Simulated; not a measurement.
# NdB6, PBE +U: a self-consistent calculation at fixed positions

Program: an electronic-structure code (development build), plane waves with its own PAW datasets. The cell matches entry 2311004 of the Crystallography Open Database, at 0.980 times its volume per atom.

## Input

Lengths are in Å, energies in eV and positions fractional. Keys for the starting density, mixing and convergence are left out.

```yaml
crystal:
  lattice:
    - [4.10107554, 0.0, 0.0]
    - [0.0, 4.10107554, 0.0]
    - [0.0, 0.0, 4.10107554]
  atoms:
    - { symbol: Nd, position: [0.0, 0.0, 0.0] }
    - { symbol: B, position: [0.207, 0.5, 0.5] }
    - { symbol: B, position: [0.5, 0.207, 0.5] }
    - { symbol: B, position: [0.793, 0.5, 0.5] }
    - { symbol: B, position: [0.5, 0.793, 0.5] }
    - { symbol: B, position: [0.5, 0.5, 0.207] }
    - { symbol: B, position: [0.5, 0.5, 0.793] }
kpoints:
  mp_grid: { grid: [5, 5, 5], shift: [0.5, 0.5, 0.5] }
magnetization:
  spin_polarized: true
scf:
  occupations: { method: cold, width: 0.1464 }
hamiltonian:
  pseudopotentials: { kind: paw }
  xc: pbe
  hubbard:
    projectors: all-electron-ortho-atomic
    sites: [{ species: Nd, l: f, u_eff: 4.04 }]
basis:
  ecutwfc: 420
```

## Result

- Free energy: -8269.1109 eV per cell, -1181.3016 eV per atom (its zero depends on the PAW datasets)
- Energy extrapolated to zero smearing: -8269.1071 eV per cell
- Valence electrons: 32
- k-points at the start of the run: 63 (the crystal's symmetry wasn't imposed)
- Spin: collinear
- Total spin moment of the cell: about 3.4 μB

Electrons near each atom are the smooth valence density's integral over a sphere (radii in Å: Nd 1.40, B 1.15). The spheres may overlap, only waves up to 11 Å⁻¹ are summed, and the values aren't ionic charges. The spin moments are the program's own, from other spheres that don't overlap.

| Atom | Electrons | Spin moment, μB |
|---|---|---|
| Nd 1 | 11.51 | 3.33 |
| B 2 | 3.75 | 0.00 |
| B 3 | 3.75 | 0.00 |
| B 4 | 3.75 | 0.00 |
| B 5 | 3.75 | 0.00 |
| B 6 | 3.75 | 0.00 |
| B 7 | 3.75 | 0.00 |

Eigenvalues of the Hubbard occupation matrices (spin up; spin down):

- Nd 1 4f: 0.01 0.01 0.01 0.39 0.99 0.99 0.99; 0.00 0.00 0.00 0.01 0.01 0.01 0.01

Long-wave Fourier components of the smooth valence density, as its integral over the cell times exp(-iG·r), in electrons:

| h k l | d, Å | Re | Im |
|---|---|---|---|
| 0 0 1 | 4.101 | 1.91 | 0.00 |
| 0 1 0 | 4.101 | 1.91 | 0.00 |
| 1 0 0 | 4.101 | 1.91 | 0.00 |
| 0 1 1 | 2.900 | 7.57 | 0.00 |
| 0 1 -1 | 2.900 | 7.57 | 0.00 |
| 1 0 1 | 2.900 | 7.57 | 0.00 |
| 1 0 -1 | 2.900 | 7.57 | 0.00 |
| 1 1 0 | 2.900 | 7.57 | 0.00 |
| 1 -1 0 | 2.900 | 7.57 | 0.00 |
| 1 1 1 | 2.368 | 6.16 | 0.00 |
| 1 1 -1 | 2.368 | 6.16 | 0.00 |
| 1 -1 1 | 2.368 | 6.16 | 0.00 |
| 1 -1 -1 | 2.368 | 6.16 | 0.00 |
| 0 0 2 | 2.050 | 4.82 | 0.00 |

This state isn't known to be the ground state. An open f shell has many self-consistent states, and a run often ends in a higher one.
